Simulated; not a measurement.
# Ba2S5TeTi2, PBEsol: a self-consistent calculation at fixed positions

Program: an electronic-structure code (development build), plane waves with its own PAW datasets. The cell is a crystal's, with a point defect. It was generated, and needn't be a real material.

## Input

Lengths are in Å, energies in eV and positions fractional. Keys for the starting density, mixing and convergence are left out.

```yaml
crystal:
  lattice:
    - [6.851664, -0.005271, 0.006058]
    - [-3.430396, 5.895873, 0.000464]
    - [0.00518, 0.003449, 5.827442]
  atoms:
    - { symbol: Ba, position: [0.730751, 0.374271, 0.256346] }
    - { symbol: Ba, position: [0.290415, 0.696816, 0.732742] }
    - { symbol: S, position: [0.195425, 0.856311, 0.158928] }
    - { symbol: S, position: [0.36658, 0.199444, 0.7635] }
    - { symbol: S, position: [0.148235, 0.34061, 0.265357] }
    - { symbol: Te, position: [0.803879, 0.16139, 0.703564] }
    - { symbol: S, position: [0.655485, 0.803153, 0.265046] }
    - { symbol: S, position: [0.847986, 0.669837, 0.713384] }
    - { symbol: Ti, position: [0.041751, 0.001538, 0.518093] }
    - { symbol: Ti, position: [0.0123, 0.021425, 0.034381] }
kpoints:
  mp_grid: { grid: [3, 3, 3], shift: [0.5, 0.5, 0.0] }
magnetization:
  spin_polarized: false
scf:
  occupations: { method: fermi_dirac }
  lower_state_search: "off"
hamiltonian:
  pseudopotentials: { kind: paw }
  xc: pbesol
basis:
  ecutwfc: 420
```

## Result

- Free energy: -28013.3860 eV per cell, -2801.3386 eV per atom (its zero depends on the PAW datasets)
- Energy extrapolated to zero smearing: -28013.3566 eV per cell
- Valence electrons: 90
- k-points at the start of the run: 14
- Spin: not polarised

Electrons near each atom are the smooth valence density's integral over a sphere (radii in Å: Ba 1.40, S 1.32, Te 1.40, Ti 1.40). The spheres may overlap, only waves up to 11 Å⁻¹ are summed, and the values aren't ionic charges.

| Atom | Electrons |
|---|---|
| Ba 1 | 7.37 |
| Ba 2 | 7.39 |
| S 3 | 5.43 |
| S 4 | 5.28 |
| S 5 | 5.36 |
| Te 6 | 14.29 |
| S 7 | 5.22 |
| S 8 | 5.37 |
| Ti 9 | 11.10 |
| Ti 10 | 11.15 |

Long-wave Fourier components of the smooth valence density, as its integral over the cell times exp(-iG·r), in electrons:

| h k l | d, Å | Re | Im |
|---|---|---|---|
| 1 -1 0 | 5.928 | 7.80 | 2.78 |
| 1 0 0 | 5.920 | 23.4 | 5.57 |
| 0 1 0 | 5.893 | 21.4 | -7.38 |
| 0 0 1 | 5.827 | -4.15 | 7.80 |
| 1 -1 1 | 4.157 | -3.63 | -9.61 |
| 1 0 1 | 4.157 | -4.07 | -3.80 |
| 1 -1 -1 | 4.154 | 5.88 | 5.47 |
| 1 0 -1 | 4.148 | 2.29 | -4.77 |
| 0 1 1 | 4.146 | 4.16 | 7.28 |
| 0 1 -1 | 4.141 | -3.57 | -3.35 |
| 2 -1 0 | 3.426 | 8.42 | -5.11 |
| 1 -2 0 | 3.410 | 9.15 | 0.24 |
| 1 1 0 | 3.406 | 23.7 | -4.25 |
| 2 -2 0 | 2.964 | 5.23 | -9.39 |

This state isn't known to be the ground state.
